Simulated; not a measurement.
# O8Co2Al4, r2SCAN: a self-consistent calculation at fixed positions

Program: an electronic-structure code (development build), plane waves with its own PAW datasets. The cell is a known structure type with other elements put in, at an estimated volume. It was generated, and needn't be a real material.

## Input

Lengths are in Å, energies in eV and positions fractional. Keys for the starting density, mixing and convergence are left out.

```yaml
crystal:
  lattice:
    - [0.0, 4.22428525, 4.22428525]
    - [4.22428525, 0.0, 4.22428525]
    - [4.22428525, 4.22428525, 0.0]
  atoms:
    - { symbol: O, position: [0.385, 0.385, 0.385] }
    - { symbol: O, position: [0.405, 0.865, 0.865] }
    - { symbol: O, position: [0.385, 0.385, 0.845] }
    - { symbol: O, position: [0.865, 0.405, 0.865] }
    - { symbol: O, position: [0.845, 0.385, 0.385] }
    - { symbol: O, position: [0.865, 0.865, 0.865] }
    - { symbol: O, position: [0.385, 0.845, 0.385] }
    - { symbol: O, position: [0.865, 0.865, 0.405] }
    - { symbol: Co, position: [0.0, 0.0, 0.0] }
    - { symbol: Co, position: [0.25, 0.25, 0.25] }
    - { symbol: Al, position: [0.625, 0.625, 0.625] }
    - { symbol: Al, position: [0.125, 0.625, 0.625] }
    - { symbol: Al, position: [0.625, 0.625, 0.125] }
    - { symbol: Al, position: [0.625, 0.125, 0.625] }
kpoints:
  mp_grid: { grid: [4, 4, 4], shift: [0.0, 0.0, 0.0] }
magnetization:
  spin_polarized: false
scf:
  occupations: { method: fermi_dirac }
  lower_state_search: "off"
hamiltonian:
  pseudopotentials: { kind: paw }
  xc: r2scan
basis:
  ecutwfc: 500
```

## Result

- Free energy: -16983.3097 eV per cell, -1213.0935 eV per atom (its zero depends on the PAW datasets)
- Energy extrapolated to zero smearing: -16983.0554 eV per cell
- Valence electrons: 94
- k-points at the start of the run: 8
- Spin: not polarised

Electrons near each atom are the smooth valence density's integral over a sphere (radii in Å: O 0.95, Co 1.39, Al 1.40). The spheres may overlap, only waves up to 11 Å⁻¹ are summed, and the values aren't ionic charges.

| Atom | Electrons |
|---|---|
| O 1 | 5.76 |
| O 2 | 5.76 |
| O 3 | 5.76 |
| O 4 | 5.76 |
| O 5 | 5.76 |
| O 6 | 5.76 |
| O 7 | 5.76 |
| O 8 | 5.76 |
| Co 9 | 16.71 |
| Co 10 | 16.71 |
| Al 11 | 2.73 |
| Al 12 | 2.73 |
| Al 13 | 2.73 |
| Al 14 | 2.73 |

Long-wave Fourier components of the smooth valence density, as its integral over the cell times exp(-iG·r), in electrons:

| h k l | d, Å | Re | Im |
|---|---|---|---|
| 0 0 1 | 4.878 | 9.87 | -9.87 |
| 0 1 0 | 4.878 | 9.87 | -9.87 |
| 1 0 0 | 4.878 | 9.87 | -9.87 |
| 1 1 1 | 4.878 | 9.87 | 9.87 |
| 0 1 -1 | 2.987 | 25.5 | 0.00 |
| 1 0 -1 | 2.987 | 25.5 | 0.00 |
| 1 1 2 | 2.987 | 25.5 | 0.00 |
| 1 2 1 | 2.987 | 25.5 | 0.00 |
| 1 -1 0 | 2.987 | 25.5 | 0.00 |
| 2 1 1 | 2.987 | 25.5 | 0.00 |
| 0 1 2 | 2.547 | 10.9 | 10.9 |
| 0 2 1 | 2.547 | 10.9 | 10.9 |
| 1 0 2 | 2.547 | 10.9 | 10.9 |
| 1 1 -1 | 2.547 | 10.9 | -10.9 |

This state isn't known to be the ground state.
